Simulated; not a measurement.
# LiPdGa2, a composed functional: a self-consistent calculation at fixed positions

Program: an electronic-structure code (development build), plane waves with its own PAW datasets. The cell is a known structure type with other elements put in, then strained and with its atoms displaced. It was generated, and needn't be a real material.

## Input

Lengths are in Å, energies in eV and positions fractional. Keys for the starting density, mixing and convergence are left out.

```yaml
crystal:
  lattice:
    - [-0.003098, 3.0061, 3.006827]
    - [3.005915, -0.000738, 3.004468]
    - [3.005786, 3.003612, -0.00061]
  atoms:
    - { symbol: Li, position: [0.004812, 0.092693, 0.97846] }
    - { symbol: Pd, position: [0.438695, 0.561537, 0.470246] }
    - { symbol: Ga, position: [0.245159, 0.219164, 0.276055] }
    - { symbol: Ga, position: [0.728154, 0.867252, 0.737121] }
kpoints:
  mp_grid: { grid: [5, 5, 5], shift: [0.0, 0.0, 0.0] }
magnetization:
  spin_polarized: false
scf:
  occupations: { method: fermi_dirac }
  lower_state_search: "off"
hamiltonian:
  pseudopotentials: { kind: paw }
  xc: { exchange: pbe, correlation: none }
basis:
  ecutwfc: 420
```

## Result

- Free energy: -14592.5154 eV per cell, -3648.1289 eV per atom (its zero depends on the PAW datasets)
- Energy extrapolated to zero smearing: -14592.4905 eV per cell
- Valence electrons: 47
- k-points at the start of the run: 63
- Spin: not polarised

Electrons near each atom are the smooth valence density's integral over a sphere (radii in Å: Li 1.40, Pd 1.40, Ga 1.40). The spheres may overlap, only waves up to 11 Å⁻¹ are summed, and the values aren't ionic charges.

| Atom | Electrons |
|---|---|
| Li 1 | 3.24 |
| Pd 2 | 17.65 |
| Ga 3 | 12.42 |
| Ga 4 | 12.37 |

Long-wave Fourier components of the smooth valence density, as its integral over the cell times exp(-iG·r), in electrons:

| h k l | d, Å | Re | Im |
|---|---|---|---|
| 1 0 0 | 3.474 | -11.0 | -5.05 |
| 0 1 0 | 3.471 | -1.83 | 1.40 |
| 0 0 1 | 3.470 | -13.1 | -2.03 |
| 1 1 1 | 3.470 | -16.4 | -2.10 |
| 0 1 1 | 3.007 | -3.18 | 2.14 |
| 1 1 0 | 3.006 | -3.19 | 1.99 |
| 1 0 1 | 3.005 | -6.25 | 5.77 |
| 1 0 -1 | 2.127 | 23.7 | 3.13 |
| 1 -1 0 | 2.127 | 18.8 | 10.7 |
| 2 1 1 | 2.126 | 22.0 | 1.53 |
| 1 2 1 | 2.125 | 17.8 | -8.00 |
| 0 1 -1 | 2.125 | 19.6 | -8.08 |
| 1 1 2 | 2.125 | 22.7 | -1.43 |
| 1 -1 -1 | 1.814 | 0.62 | -0.97 |

This state isn't known to be the ground state.
